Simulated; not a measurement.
# Zr4Se7, r2SCAN: a self-consistent calculation at fixed positions

Program: an electronic-structure code (development build), plane waves with its own PAW datasets. The cell is a crystal's, with a point defect. It was generated, and needn't be a real material.

## Input

Lengths are in Å, energies in eV and positions fractional. Keys for the starting density, mixing and convergence are left out.

```yaml
crystal:
  lattice:
    - [1.863195, 3.29145, -6.328807]
    - [-3.801777, 6.474497, -0.080703]
    - [1.909465, 3.166237, 6.276485]
  atoms:
    - { symbol: Zr, position: [0.985065, 0.013551, 0.979332] }
    - { symbol: Zr, position: [0.033195, 0.467693, 0.043077] }
    - { symbol: Zr, position: [0.484485, 0.016711, 0.484449] }
    - { symbol: Zr, position: [0.503504, 0.520415, 0.483002] }
    - { symbol: Se, position: [0.023277, 0.173485, 0.297984] }
    - { symbol: Se, position: [0.039242, 0.682173, 0.277178] }
    - { symbol: Se, position: [0.565233, 0.13951, 0.815979] }
    - { symbol: Se, position: [0.49948, 0.697634, 0.75318] }
    - { symbol: Se, position: [0.475634, 0.346271, 0.210142] }
    - { symbol: Se, position: [0.970482, 0.324486, 0.700116] }
    - { symbol: Se, position: [0.967981, 0.81064, 0.736599] }
kpoints:
  mp_grid: { grid: [3, 3, 3], shift: [0.5, 0.0, 0.0] }
magnetization:
  spin_polarized: false
scf:
  occupations: { method: fermi_dirac, width: 0.0309 }
  lower_state_search: "off"
hamiltonian:
  pseudopotentials: { kind: paw }
  xc: r2scan
basis:
  ecutwfc: 500
```

## Result

- Free energy: -55140.9652 eV per cell, -5012.8150 eV per atom (its zero depends on the PAW datasets)
- Energy extrapolated to zero smearing: -55140.9597 eV per cell
- Valence electrons: 160
- k-points at the start of the run: 14
- Spin: not polarised

Electrons near each atom are the smooth valence density's integral over a sphere (radii in Å: Zr 1.40, Se 1.40). The spheres may overlap, only waves up to 11 Å⁻¹ are summed, and the values aren't ionic charges.

| Atom | Electrons |
|---|---|
| Zr 1 | 10.02 |
| Zr 2 | 9.95 |
| Zr 3 | 9.85 |
| Zr 4 | 9.87 |
| Se 5 | 15.12 |
| Se 6 | 15.15 |
| Se 7 | 15.13 |
| Se 8 | 15.07 |
| Se 9 | 15.17 |
| Se 10 | 15.10 |
| Se 11 | 15.16 |

Long-wave Fourier components of the smooth valence density, as its integral over the cell times exp(-iG·r), in electrons:

| h k l | d, Å | Re | Im |
|---|---|---|---|
| 0 1 0 | 6.548 | -3.92 | -11.1 |
| 1 0 -1 | 6.301 | 36.0 | 13.7 |
| 1 0 0 | 5.802 | 14.4 | 1.56 |
| 1 1 0 | 5.800 | 7.53 | 12.8 |
| 0 0 1 | 5.784 | -3.02 | 10.5 |
| 0 1 1 | 5.706 | -13.0 | 8.51 |
| 1 1 -1 | 4.579 | -12.1 | 18.0 |
| 1 -1 -1 | 4.503 | 14.1 | 9.33 |
| 1 1 1 | 3.739 | 11.8 | 8.20 |
| 0 1 -1 | 3.634 | 15.3 | -16.1 |
| 1 -1 0 | 3.620 | 0.79 | 0.58 |
| 1 2 0 | 3.618 | -14.9 | 9.48 |
| 0 2 1 | 3.576 | -2.38 | -7.34 |
| 2 1 -1 | 3.556 | 9.60 | 0.50 |

This state isn't known to be the ground state.
